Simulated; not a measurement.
# TmMg, PBE: a self-consistent calculation at fixed positions

Program: an electronic-structure code (development build), plane waves with its own PAW datasets. The cell is strained, with displaced atoms. It was generated, and needn't be a real material.

## Input

Lengths are in Å, energies in eV and positions fractional. Keys for the starting density, mixing and convergence are left out.

```yaml
crystal:
  lattice:
    - [3.611357, -0.021439, 0.010537]
    - [-0.021439, 3.65082, -0.022758]
    - [0.010537, -0.022758, 3.648597]
  symmetry: { detect: false, time_reversal: true }
  atoms:
    - { symbol: Tm, position: [0.464007, 0.507328, 0.553083], spin: 2.0 }
    - { symbol: Mg, position: [0.053041, 0.995968, 0.002169] }
kpoints:
  mp_grid: { grid: [5, 5, 5], shift: [0.5, 0.5, 0.0] }
magnetization:
  spin_polarized: true
scf:
  occupations: { method: fermi_dirac, width: 0.0209 }
  lower_state_search: standard
hamiltonian:
  pseudopotentials: { kind: paw }
  xc: pbe
basis:
  ecutwfc: 420
```

## Result

- Free energy: -14835.0297 eV per cell, -7417.5148 eV per atom (its zero depends on the PAW datasets)
- Energy extrapolated to zero smearing: -14835.0236 eV per cell
- Valence electrons: 33
- k-points at the start of the run: 63
- Spin: collinear
- Total spin moment of the cell: about 1.2 μB

Electrons near each atom are the smooth valence density's integral over a sphere (radii in Å: Tm 1.40, Mg 1.40). The spheres may overlap, only waves up to 11 Å⁻¹ are summed, and the values aren't ionic charges. The spin moments are the program's own, from other spheres that don't overlap.

| Atom | Electrons | Spin moment, μB |
|---|---|---|
| Tm 1 | 20.87 | 1.30 |
| Mg 2 | 9.06 | -0.02 |

Long-wave Fourier components of the smooth valence density, as its integral over the cell times exp(-iG·r), in electrons:

| h k l | d, Å | Re | Im |
|---|---|---|---|
| 0 1 0 | 3.650 | -9.63 | 1.00 |
| 0 0 1 | 3.648 | -8.68 | 5.60 |
| 1 0 0 | 3.611 | -9.57 | -6.43 |
| 0 1 -1 | 2.597 | 20.4 | 4.33 |
| 1 -1 0 | 2.583 | 20.0 | 1.55 |
| 1 0 1 | 2.574 | 20.4 | -3.77 |
| 0 1 1 | 2.565 | 19.8 | -5.20 |
| 1 0 -1 | 2.559 | 18.3 | 5.50 |
| 1 1 0 | 2.552 | 20.2 | 0.57 |
| 1 -1 1 | 2.121 | -6.83 | -1.39 |
| 1 1 -1 | 2.096 | -5.03 | -7.71 |
| 1 -1 -1 | 2.095 | -4.53 | -8.94 |
| 1 1 1 | 2.087 | -6.47 | 0.01 |
| 0 2 0 | 1.825 | 16.0 | -0.70 |

This state isn't known to be the ground state. An open f shell has many self-consistent states, and a run often ends in a higher one.
